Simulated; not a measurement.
# MgAlF5TmB2Co3, PBE: a self-consistent calculation at fixed positions

Program: an electronic-structure code (development build), plane waves with its own PAW datasets. The cell is a stack of two films. It was generated, and needn't be a real material.

## Input

Lengths are in Å, energies in eV and positions fractional. Keys for the starting density, mixing and convergence are left out.

```yaml
crystal:
  lattice:
    - [3.307981, 0.04255, 0.000115]
    - [-0.829859, 4.819574, -0.011135]
    - [0.000342, -0.022268, 9.750517]
  atoms:
    - { symbol: Mg, position: [0.442787, 0.756292, 0.321319] }
    - { symbol: Al, position: [0.125927, 0.182551, 0.061499] }
    - { symbol: F, position: [0.253209, 0.453857, 0.186976] }
    - { symbol: F, position: [0.52946, 0.051983, 0.437113] }
    - { symbol: F, position: [0.612065, 0.170206, 0.069008] }
    - { symbol: F, position: [0.816351, 0.575946, 0.411961] }
    - { symbol: F, position: [0.989654, 0.944609, 0.209348] }
    - { symbol: Tm, position: [0.907704, 0.848398, 0.891836] }
    - { symbol: B, position: [0.933082, 0.855468, 0.624487] }
    - { symbol: B, position: [0.913097, 0.37761, 0.735553] }
    - { symbol: Co, position: [0.422068, 0.117254, 0.686227] }
    - { symbol: Co, position: [0.435482, 0.3648, 0.884229] }
    - { symbol: Co, position: [0.401106, 0.591997, 0.678897] }
kpoints:
  mp_grid: { grid: [6, 4, 2], shift: [0.5, 0.5, 0.0] }
magnetization:
  spin_polarized: false
scf:
  occupations: { method: fermi_dirac }
  lower_state_search: "off"
hamiltonian:
  pseudopotentials: { kind: paw }
  xc: pbe
basis:
  ecutwfc: 420
```

## Result

- Free energy: -35105.1331 eV per cell, -2700.3949 eV per atom (its zero depends on the PAW datasets)
- Energy extrapolated to zero smearing: -35104.8568 eV per cell
- Valence electrons: 128
- k-points at the start of the run: 24
- Spin: not polarised

Electrons near each atom are the smooth valence density's integral over a sphere (radii in Å: Mg 1.40, Al 1.40, F 0.96, Tm 1.40, B 1.15, Co 1.39). The spheres may overlap, only waves up to 11 Å⁻¹ are summed, and the values aren't ionic charges.

| Atom | Electrons |
|---|---|
| Mg 1 | 9.94 |
| Al 2 | 5.35 |
| F 3 | 6.78 |
| F 4 | 6.68 |
| F 5 | 6.94 |
| F 6 | 6.70 |
| F 7 | 6.76 |
| Tm 8 | 21.25 |
| B 9 | 2.52 |
| B 10 | 3.07 |
| Co 11 | 17.18 |
| Co 12 | 17.25 |
| Co 13 | 17.28 |

Long-wave Fourier components of the smooth valence density, as its integral over the cell times exp(-iG·r), in electrons:

| h k l | d, Å | Re | Im |
|---|---|---|---|
| 0 0 1 | 9.750 | 10.1 | 27.8 |
| 0 0 2 | 4.875 | -19.0 | 12.6 |
| 0 1 0 | 4.830 | 3.78 | 5.32 |
| 0 1 -1 | 4.336 | -2.55 | -4.77 |
| 0 1 1 | 4.320 | 8.47 | -9.53 |
| 0 1 -2 | 3.439 | 19.4 | -5.01 |
| 0 1 2 | 3.423 | -9.61 | -4.45 |
| 1 0 0 | 3.267 | -26.1 | -7.14 |
| 0 0 3 | 3.250 | 9.40 | 7.98 |
| 1 0 -1 | 3.099 | 7.18 | 18.3 |
| 1 0 1 | 3.097 | 20.0 | -9.21 |
| 1 -1 0 | 2.928 | 20.5 | -9.19 |
| 1 -1 1 | 2.806 | 34.5 | 9.96 |
| 1 -1 -1 | 2.803 | 9.53 | -21.5 |

This state isn't known to be the ground state.
